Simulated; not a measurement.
# CaAu, PBEsol: a self-consistent calculation at fixed positions

Program: an electronic-structure code (development build), plane waves with its own PAW datasets. The cell is a known structure type with other elements put in, at an estimated volume. It was generated, and needn't be a real material.

## Input

Lengths are in Å, energies in eV and positions fractional. Keys for the starting density, mixing and convergence are left out.

```yaml
crystal:
  lattice:
    - [3.4831, 0.0, 0.0]
    - [0.0, 3.4831, 0.0]
    - [0.0, 0.0, 3.4831]
  atoms:
    - { symbol: Ca, position: [0.5, 0.5, 0.5] }
    - { symbol: Au, position: [0.0, 0.0, 0.0] }
kpoints:
  mp_grid: { grid: [5, 5, 5], shift: [0.0, 0.0, 0.0] }
magnetization:
  spin_polarized: false
scf:
  occupations: { method: fermi_dirac }
  lower_state_search: "off"
hamiltonian:
  pseudopotentials: { kind: paw }
  xc: pbesol
basis:
  ecutwfc: 420
```

## Result

- Free energy: -14802.2398 eV per cell, -7401.1199 eV per atom (its zero depends on the PAW datasets)
- Energy extrapolated to zero smearing: -14802.2224 eV per cell
- Valence electrons: 29
- k-points at the start of the run: 10
- Spin: not polarised

Electrons near each atom are the smooth valence density's integral over a sphere (radii in Å: Ca 1.40, Au 1.40). The spheres may overlap, only waves up to 11 Å⁻¹ are summed, and the values aren't ionic charges.

| Atom | Electrons |
|---|---|
| Ca 1 | 8.60 |
| Au 2 | 17.89 |

Long-wave Fourier components of the smooth valence density, as the integral over the cell of the density times exp(-iG·r), in electrons:

| h k l | d, Å | Re | Im |
|---|---|---|---|
| 0 0 1 | 3.483 | 6.89 | 0.00 |
| 0 1 0 | 3.483 | 6.89 | 0.00 |
| 1 0 0 | 3.483 | 6.89 | 0.00 |
| 0 1 1 | 2.463 | 14.1 | 0.00 |
| 0 1 -1 | 2.463 | 14.1 | 0.00 |
| 1 0 1 | 2.463 | 14.1 | 0.00 |
| 1 0 -1 | 2.463 | 14.1 | 0.00 |
| 1 1 0 | 2.463 | 14.1 | 0.00 |
| 1 -1 0 | 2.463 | 14.1 | 0.00 |
| 1 1 1 | 2.011 | 3.41 | 0.00 |
| 1 1 -1 | 2.011 | 3.41 | 0.00 |
| 1 -1 1 | 2.011 | 3.41 | 0.00 |
| 1 -1 -1 | 2.011 | 3.41 | 0.00 |
| 0 0 2 | 1.742 | 8.20 | 0.00 |

This state isn't known to be the ground state.
